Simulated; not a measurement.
# Ni2Se2Sb, a composed functional: a self-consistent calculation at fixed positions

Program: an electronic-structure code (development build), plane waves with its own PAW datasets. The cell is a known structure type with other elements put in, at an estimated volume. It was generated, and needn't be a real material.

## Input

Lengths are in Å, energies in eV and positions fractional. Keys for the starting density, mixing and convergence are left out.

```yaml
crystal:
  lattice:
    - [0.0, 3.818198, 0.0]
    - [3.818198, 0.0, 0.0]
    - [1.909099, 1.909099, -6.622095]
  atoms:
    - { symbol: Ni, position: [0.75, 0.25, 0.5], spin: 2.0 }
    - { symbol: Ni, position: [0.25, 0.75, 0.5], spin: 2.0 }
    - { symbol: Se, position: [0.36, 0.36, 0.28] }
    - { symbol: Se, position: [0.64, 0.64, 0.72] }
    - { symbol: Sb, position: [0.0, 0.0, 0.0] }
kpoints:
  mp_grid: { grid: [5, 5, 3], shift: [0, 0, 0] }
magnetization:
  spin_polarized: true
scf:
  occupations: { method: fermi_dirac, width: 0.0284 }
hamiltonian:
  pseudopotentials: { kind: paw }
  xc:
    exchange: pbe
    correlation: pbe
    exx: [{ coeff: 0.297, omega: 0.571 }, { coeff: 0.074 }]
basis:
  ecutwfc: 420
```

## Result

- Free energy: -29105.5200 eV per cell, -5821.1040 eV per atom (its zero depends on the PAW datasets)
- Energy extrapolated to zero smearing: -29105.5191 eV per cell
- Valence electrons: 83
- k-points at the start of the run: 24
- Spin: collinear
- Total spin moment of the cell: about 1.8 μB

Electrons near each atom are the smooth valence density's integral over a sphere (radii in Å: Ni 1.38, Se 1.40, Sb 1.40). The spheres may overlap, only waves up to 11 Å⁻¹ are summed, and the values aren't ionic charges. The spin moments are the program's own, from other spheres that don't overlap.

| Atom | Electrons | Spin moment, μB |
|---|---|---|
| Ni 1 | 17.74 | 0.98 |
| Ni 2 | 17.75 | 0.98 |
| Se 3 | 15.16 | 0.06 |
| Se 4 | 15.16 | 0.06 |
| Sb 5 | 12.73 | -0.18 |

Long-wave Fourier components of the smooth valence density, as its integral over the cell times exp(-iG·r), in electrons:

| h k l | d, Å | Re | Im |
|---|---|---|---|
| 0 0 1 | 6.622 | -26.1 | 0.00 |
| 0 1 0 | 3.669 | -5.41 | -0.01 |
| 0 1 1 | 3.669 | -5.40 | -0.01 |
| 1 0 0 | 3.669 | -5.41 | 0.01 |
| 1 0 1 | 3.669 | -5.40 | 0.01 |
| 0 0 2 | 3.311 | 16.5 | 0.00 |
| 0 1 2 | 2.888 | 27.0 | 0.04 |
| 0 1 -1 | 2.888 | 27.0 | 0.03 |
| 1 0 2 | 2.888 | 27.0 | -0.04 |
| 1 0 -1 | 2.888 | 27.0 | -0.03 |
| 1 1 1 | 2.700 | 2.34 | 0.00 |
| 1 -1 0 | 2.700 | 2.43 | -0.02 |
| 1 1 0 | 2.500 | 28.6 | 0.00 |
| 1 1 2 | 2.500 | 28.6 | 0.00 |

This state isn't known to be the ground state.
